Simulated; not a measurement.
# CRh2B2Ce, PBE: a self-consistent calculation at fixed positions

Program: an electronic-structure code (development build), plane waves with its own PAW datasets. The cell matches entry 1531790 of the Crystallography Open Database, at 1.019 times its volume per atom.

## Input

Lengths are in Å, energies in eV and positions fractional. Keys for the starting density, mixing and convergence are left out.

```yaml
crystal:
  lattice:
    - [0.0, 3.867618, 0.0]
    - [3.867618, 0.0, 0.0]
    - [1.933809, 1.933809, -5.120594]
  atoms:
    - { symbol: C, position: [0.0, 0.0, 0.0] }
    - { symbol: Rh, position: [0.75, 0.25, 0.5] }
    - { symbol: Rh, position: [0.25, 0.75, 0.5] }
    - { symbol: B, position: [0.14772, 0.14772, 0.70456] }
    - { symbol: B, position: [0.85228, 0.85228, 0.29544] }
    - { symbol: Ce, position: [0.5, 0.5, 0.0] }
kpoints:
  mp_grid: { grid: [5, 5, 4], shift: [0.0, 0.0, 0.5] }
magnetization:
  spin_polarized: false
scf:
  occupations: { method: fermi_dirac }
  lower_state_search: "off"
hamiltonian:
  pseudopotentials: { kind: paw }
  xc: pbe
basis:
  ecutwfc: 420
```

## Result

- Free energy: -19947.9303 eV per cell, -3324.6550 eV per atom (its zero depends on the PAW datasets)
- Energy extrapolated to zero smearing: -19947.8587 eV per cell
- Valence electrons: 56
- k-points at the start of the run: 30
- Spin: not polarised

Electrons near each atom are the smooth valence density's integral over a sphere (radii in Å: C 1.06, Rh 1.40, B 1.15, Ce 1.40). The spheres may overlap, only waves up to 11 Å⁻¹ are summed, and the values aren't ionic charges.

| Atom | Electrons |
|---|---|
| C 1 | 4.13 |
| Rh 2 | 16.62 |
| Rh 3 | 16.62 |
| B 4 | 3.38 |
| B 5 | 3.38 |
| Ce 6 | 9.31 |

Long-wave Fourier components of the smooth valence density, as its integral over the cell times exp(-iG·r), in electrons:

| h k l | d, Å | Re | Im |
|---|---|---|---|
| 0 0 1 | 5.121 | -18.3 | 0.00 |
| 0 1 0 | 3.618 | -1.05 | 0.00 |
| 1 0 0 | 3.618 | -1.05 | 0.00 |
| 0 1 1 | 3.618 | -1.05 | 0.00 |
| 1 0 1 | 3.618 | -1.05 | 0.00 |
| 1 1 1 | 2.735 | -11.3 | 0.00 |
| 1 -1 0 | 2.735 | -11.3 | 0.00 |
| 0 0 2 | 2.560 | 21.9 | 0.00 |
| 0 1 2 | 2.559 | -3.20 | 0.00 |
| 0 1 -1 | 2.559 | -3.20 | 0.00 |
| 1 0 2 | 2.559 | -3.20 | 0.00 |
| 1 0 -1 | 2.559 | -3.20 | 0.00 |
| 1 1 0 | 2.412 | 21.3 | 0.00 |
| 1 1 2 | 2.412 | 21.3 | 0.00 |

This state isn't known to be the ground state.
